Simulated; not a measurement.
# Ba4Bi2Ag2S2, PBE: a self-consistent calculation at fixed positions

Program: an electronic-structure code (development build), plane waves with its own PAW datasets. The cell is a known structure type with other elements put in, at an estimated volume. It was generated, and needn't be a real material.

## Input

Lengths are in Å, energies in eV and positions fractional. Keys for the starting density, mixing and convergence are left out.

```yaml
crystal:
  lattice:
    - [4.208985, 0.0, 0.0]
    - [2.104492, -7.266884, 0.0]
    - [0.0, 0.0, -9.352828]
  atoms:
    - { symbol: Ba, position: [0.34378, 0.31244, 0.43785] }
    - { symbol: Ba, position: [0.65622, 0.68756, 0.93785] }
    - { symbol: Ba, position: [0.65622, 0.68756, 0.56215] }
    - { symbol: Ba, position: [0.34378, 0.31244, 0.06215] }
    - { symbol: Bi, position: [0.29152, 0.41696, 0.75] }
    - { symbol: Bi, position: [0.70848, 0.58304, 0.25] }
    - { symbol: Ag, position: [0.0, 0.0, 0.5] }
    - { symbol: Ag, position: [0.0, 0.0, 0.0] }
    - { symbol: S, position: [0.91903, 0.16194, 0.75] }
    - { symbol: S, position: [0.08097, 0.83806, 0.25] }
kpoints:
  mp_grid: { grid: [5, 3, 2], shift: [0.5, 0.5, 0.5] }
magnetization:
  spin_polarized: false
scf:
  occupations: { method: gaussian, width: 0.0107 }
  lower_state_search: "off"
hamiltonian:
  pseudopotentials: { kind: paw }
  xc: pbe
basis:
  ecutwfc: 420
```

## Result

- Free energy: -65575.1422 eV per cell, -6557.5142 eV per atom (its zero depends on the PAW datasets)
- Energy extrapolated to zero smearing: -65575.1415 eV per cell
- Valence electrons: 120
- k-points at the start of the run: 8
- Spin: not polarised

Electrons near each atom are the smooth valence density's integral over a sphere (radii in Å: Ba 1.40, Bi 1.40, Ag 1.40, S 1.32). The spheres may overlap, only waves up to 11 Å⁻¹ are summed, and the values aren't ionic charges.

| Atom | Electrons |
|---|---|
| Ba 1 | 7.52 |
| Ba 2 | 7.52 |
| Ba 3 | 7.52 |
| Ba 4 | 7.52 |
| Bi 5 | 13.12 |
| Bi 6 | 13.12 |
| Ag 7 | 18.08 |
| Ag 8 | 18.08 |
| S 9 | 5.17 |
| S 10 | 5.17 |

Long-wave Fourier components of the smooth valence density, as its integral over the cell times exp(-iG·r), in electrons:

| h k l | d, Å | Re | Im |
|---|---|---|---|
| 0 1 0 | 7.267 | 5.34 | 0.00 |
| 0 1 1 | 5.738 | 10.5 | 0.00 |
| 0 1 -1 | 5.738 | -10.5 | 0.00 |
| 0 0 2 | 4.676 | 17.8 | 0.00 |
| 1 0 0 | 4.043 | 19.6 | 0.00 |
| 1 1 0 | 4.043 | 19.6 | 0.00 |
| 0 1 2 | 3.933 | 37.7 | 0.00 |
| 0 1 -2 | 3.933 | 37.7 | 0.00 |
| 1 0 1 | 3.711 | 9.49 | 0.00 |
| 1 0 -1 | 3.711 | -9.49 | 0.00 |
| 1 1 1 | 3.711 | -9.49 | 0.00 |
| 1 1 -1 | 3.711 | 9.49 | 0.00 |
| 0 2 0 | 3.633 | 22.2 | 0.00 |
| 0 2 1 | 3.387 | -5.31 | 0.00 |

This state isn't known to be the ground state.
